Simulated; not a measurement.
# La2F2O2, PBE: a self-consistent calculation at fixed positions

Program: an electronic-structure code (development build), plane waves with its own PAW datasets. The cell is strained, with displaced atoms. It was generated, and needn't be a real material.

## Input

Lengths are in Å, energies in eV and positions fractional. Keys for the starting density, mixing and convergence are left out.

```yaml
crystal:
  lattice:
    - [2.15452, 3.617012, 0.190751]
    - [-2.009635, 3.533363, 0.142386]
    - [0.032135, -2.063609, 6.823239]
  atoms:
    - { symbol: La, position: [0.17643, 0.221296, 0.73341] }
    - { symbol: La, position: [0.741321, 0.791316, 0.286606] }
    - { symbol: F, position: [0.325163, 0.398369, 0.136887] }
    - { symbol: F, position: [0.609463, 0.645062, 0.914375] }
    - { symbol: O, position: [0.145311, 0.140136, 0.361075] }
    - { symbol: O, position: [0.912857, 0.807569, 0.615809] }
kpoints:
  mp_grid: { grid: [5, 5, 3], shift: [0.0, 0.5, 0.5] }
magnetization:
  spin_polarized: false
scf:
  occupations: { method: fermi_dirac }
  lower_state_search: "off"
hamiltonian:
  pseudopotentials: { kind: paw }
  xc: pbe
basis:
  ecutwfc: 420
```

## Result

- Free energy: -15263.3513 eV per cell, -2543.8919 eV per atom (its zero depends on the PAW datasets)
- Energy extrapolated to zero smearing: -15263.3513 eV per cell
- Valence electrons: 48
- k-points at the start of the run: 38
- Spin: not polarised

Electrons near each atom are the smooth valence density's integral over a sphere (radii in Å: La 1.40, F 0.96, O 0.95). The spheres may overlap, only waves up to 11 Å⁻¹ are summed, and the values aren't ionic charges.

| Atom | Electrons |
|---|---|
| La 1 | 8.16 |
| La 2 | 8.26 |
| F 3 | 6.71 |
| F 4 | 6.70 |
| O 5 | 5.65 |
| O 6 | 5.68 |

Long-wave Fourier components of the smooth valence density, as its integral over the cell times exp(-iG·r), in electrons:

| h k l | d, Å | Re | Im |
|---|---|---|---|
| 0 0 1 | 6.911 | -0.81 | -2.20 |
| 1 0 0 | 3.640 | 2.23 | -2.42 |
| 0 1 0 | 3.500 | -1.16 | 1.94 |
| 1 1 0 | 3.468 | -12.2 | -2.00 |
| 1 1 -1 | 3.458 | -2.24 | -3.40 |
| 0 0 2 | 3.455 | -7.77 | 0.51 |
| 1 0 -1 | 3.379 | -9.41 | -2.86 |
| 0 1 -1 | 3.316 | -7.99 | 0.00 |
| 1 0 1 | 3.083 | -12.6 | 2.10 |
| 0 1 1 | 2.959 | -11.8 | 0.39 |
| 1 1 1 | 2.833 | 5.16 | -0.17 |
| 1 1 -2 | 2.817 | -11.5 | -0.22 |
| 1 0 -2 | 2.658 | 1.20 | 5.55 |
| 0 1 -2 | 2.653 | -0.90 | 0.94 |

This state isn't known to be the ground state.
